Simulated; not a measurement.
# H4Be4Eu2, PBE +U: a self-consistent calculation at fixed positions

Program: an electronic-structure code (development build), plane waves with its own PAW datasets. The cell is a known structure type with other elements put in, at an estimated volume. It was generated, and needn't be a real material.

## Input

Lengths are in Å, energies in eV and positions fractional. Keys for the starting density, mixing and convergence are left out.

```yaml
crystal:
  lattice:
    - [0.0, 7.36793116, 0.0]
    - [4.25388211, 0.0, 0.0]
    - [0.0, 0.0, 4.4382211]
  atoms:
    - { symbol: H, position: [0.33335, 0.99995, 0.0976] }
    - { symbol: H, position: [0.83335, 0.49995, 0.0976] }
    - { symbol: H, position: [0.16665, 0.50005, 0.9024] }
    - { symbol: H, position: [0.66665, 5.0e-05, 0.9024] }
    - { symbol: Be, position: [0.33335, 0.99995, 0.4589] }
    - { symbol: Be, position: [0.83335, 0.49995, 0.4589] }
    - { symbol: Be, position: [0.16665, 0.50005, 0.5411] }
    - { symbol: Be, position: [0.66665, 5.0e-05, 0.5411] }
    - { symbol: Eu, position: [0.0, 0.0, 0.0], spin: 7.0 }
    - { symbol: Eu, position: [0.5, 0.5, 0.0], spin: 7.0 }
kpoints:
  mp_grid: { grid: [3, 4, 4], shift: [0.5, 0.5, 0.0] }
magnetization:
  spin_polarized: true
scf:
  occupations: { method: methfessel_paxton, width: 0.0546 }
hamiltonian:
  pseudopotentials: { kind: paw }
  xc: pbe
  hubbard:
    projectors: all-electron-ortho-atomic
    sites: [{ species: Eu, l: f, u: 7.29, j: 0.56 }]
basis:
  ecutwfc: 420
```

## Result

- Free energy: -17966.0500 eV per cell, -1796.6050 eV per atom (its zero depends on the PAW datasets)
- Energy extrapolated to zero smearing: -17966.0499 eV per cell
- Valence electrons: 46
- k-points at the start of the run: 24
- Spin: collinear
- Total spin moment of the cell: about 13.6 μB

Electrons near each atom are the smooth valence density's integral over a sphere (radii in Å: H 0.66, Be 1.31, Eu 1.40). The spheres may overlap, only waves up to 11 Å⁻¹ are summed, and the values aren't ionic charges. The spin moments are the program's own, from other spheres that don't overlap.

| Atom | Electrons | Spin moment, μB |
|---|---|---|
| H 1 | 0.66 | -0.03 |
| H 2 | 0.66 | -0.03 |
| H 3 | 0.66 | -0.03 |
| H 4 | 0.66 | -0.03 |
| Be 5 | 1.62 | -0.01 |
| Be 6 | 1.62 | -0.01 |
| Be 7 | 1.62 | -0.01 |
| Be 8 | 1.62 | -0.01 |
| Eu 9 | 14.83 | 6.68 |
| Eu 10 | 14.83 | 6.68 |

Long-wave Fourier components of the smooth valence density, as its integral over the cell times exp(-iG·r), in electrons:

| h k l | d, Å | Re | Im |
|---|---|---|---|
| 0 0 1 | 4.438 | 23.9 | 0.00 |
| 1 1 0 | 3.684 | 19.6 | 0.00 |
| 1 -1 0 | 3.684 | 19.6 | 0.00 |
| 2 0 0 | 3.684 | 19.6 | 0.00 |
| 1 1 1 | 2.835 | 16.4 | 0.00 |
| 1 1 -1 | 2.835 | 20.0 | 0.00 |
| 1 -1 1 | 2.835 | 16.4 | 0.00 |
| 1 -1 -1 | 2.835 | 20.0 | 0.00 |
| 2 0 1 | 2.835 | 20.0 | 0.00 |
| 2 0 -1 | 2.835 | 16.4 | 0.00 |
| 0 0 2 | 2.219 | 15.1 | 0.00 |
| 0 2 0 | 2.127 | 15.6 | 0.00 |
| 3 1 0 | 2.127 | 15.7 | 0.00 |
| 3 -1 0 | 2.127 | 15.7 | 0.00 |

This state isn't known to be the ground state.
